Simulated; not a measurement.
# Ge2Ho6, a composed functional: a self-consistent calculation at fixed positions

Program: an electronic-structure code (development build), plane waves with its own PAW datasets. The cell is a known structure type with other elements put in, at an estimated volume. It was generated, and needn't be a real material.

## Input

Lengths are in Å, energies in eV and positions fractional. Keys for the starting density, mixing and convergence are left out.

```yaml
crystal:
  lattice:
    - [5.935412, 0.0, 0.0]
    - [0.0, 5.935412, 0.0]
    - [0.0, 0.0, 5.935412]
  atoms:
    - { symbol: Ge, position: [0.0, 0.0, 0.0] }
    - { symbol: Ge, position: [0.5, 0.5, 0.5] }
    - { symbol: Ho, position: [0.25, 0.0, 0.5] }
    - { symbol: Ho, position: [0.5, 0.75, 0.0] }
    - { symbol: Ho, position: [0.75, 0.0, 0.5] }
    - { symbol: Ho, position: [0.5, 0.25, 0.0] }
    - { symbol: Ho, position: [0.0, 0.5, 0.75] }
    - { symbol: Ho, position: [0.0, 0.5, 0.25] }
kpoints:
  mp_grid: { grid: [3, 3, 3], shift: [0.0, 0.0, 0.0] }
magnetization:
  spin_polarized: false
scf:
  occupations: { method: tetrahedron }
hamiltonian:
  pseudopotentials: { kind: paw }
  xc: { exchange: r2scan, correlation: pbesol }
basis:
  ecutwfc: 500
```

## Result

- Free energy: -76652.7979 eV per cell, -9581.5997 eV per atom (its zero depends on the PAW datasets)
- Valence electrons: 154
- k-points at the start of the run: 14 (the crystal's symmetry wasn't imposed)
- Spin: not polarised

Electrons near each atom are the smooth valence density's integral over a sphere (radii in Å: Ge 1.40, Ho 1.40). The spheres may overlap, only waves up to 11 Å⁻¹ are summed, and the values aren't ionic charges.

| Atom | Electrons |
|---|---|
| Ge 1 | 12.85 |
| Ge 2 | 12.85 |
| Ho 3 | 18.95 |
| Ho 4 | 18.96 |
| Ho 5 | 18.95 |
| Ho 6 | 18.96 |
| Ho 7 | 18.95 |
| Ho 8 | 18.95 |

Long-wave Fourier components of the smooth valence density, as its integral over the cell times exp(-iG·r), in electrons:

| h k l | d, Å | Re | Im |
|---|---|---|---|
| 0 1 1 | 4.197 | -9.75 | 0.00 |
| 0 1 -1 | 4.197 | -9.75 | 0.00 |
| 1 0 1 | 4.197 | -9.74 | 0.00 |
| 1 0 -1 | 4.197 | -9.74 | 0.00 |
| 1 1 0 | 4.197 | -9.77 | 0.00 |
| 1 -1 0 | 4.197 | -9.77 | 0.00 |
| 0 0 2 | 2.968 | 46.7 | 0.00 |
| 0 2 0 | 2.968 | 46.7 | 0.00 |
| 2 0 0 | 2.968 | 46.7 | 0.00 |
| 0 1 2 | 2.654 | 49.3 | 0.00 |
| 0 1 -2 | 2.654 | 49.3 | 0.00 |
| 0 2 1 | 2.654 | -49.3 | 0.00 |
| 0 2 -1 | 2.654 | -49.3 | 0.00 |
| 1 0 2 | 2.654 | -49.3 | 0.00 |

A later search on this cell and these settings reached a state 5.5 meV per atom lower, so the state above isn't the ground state.
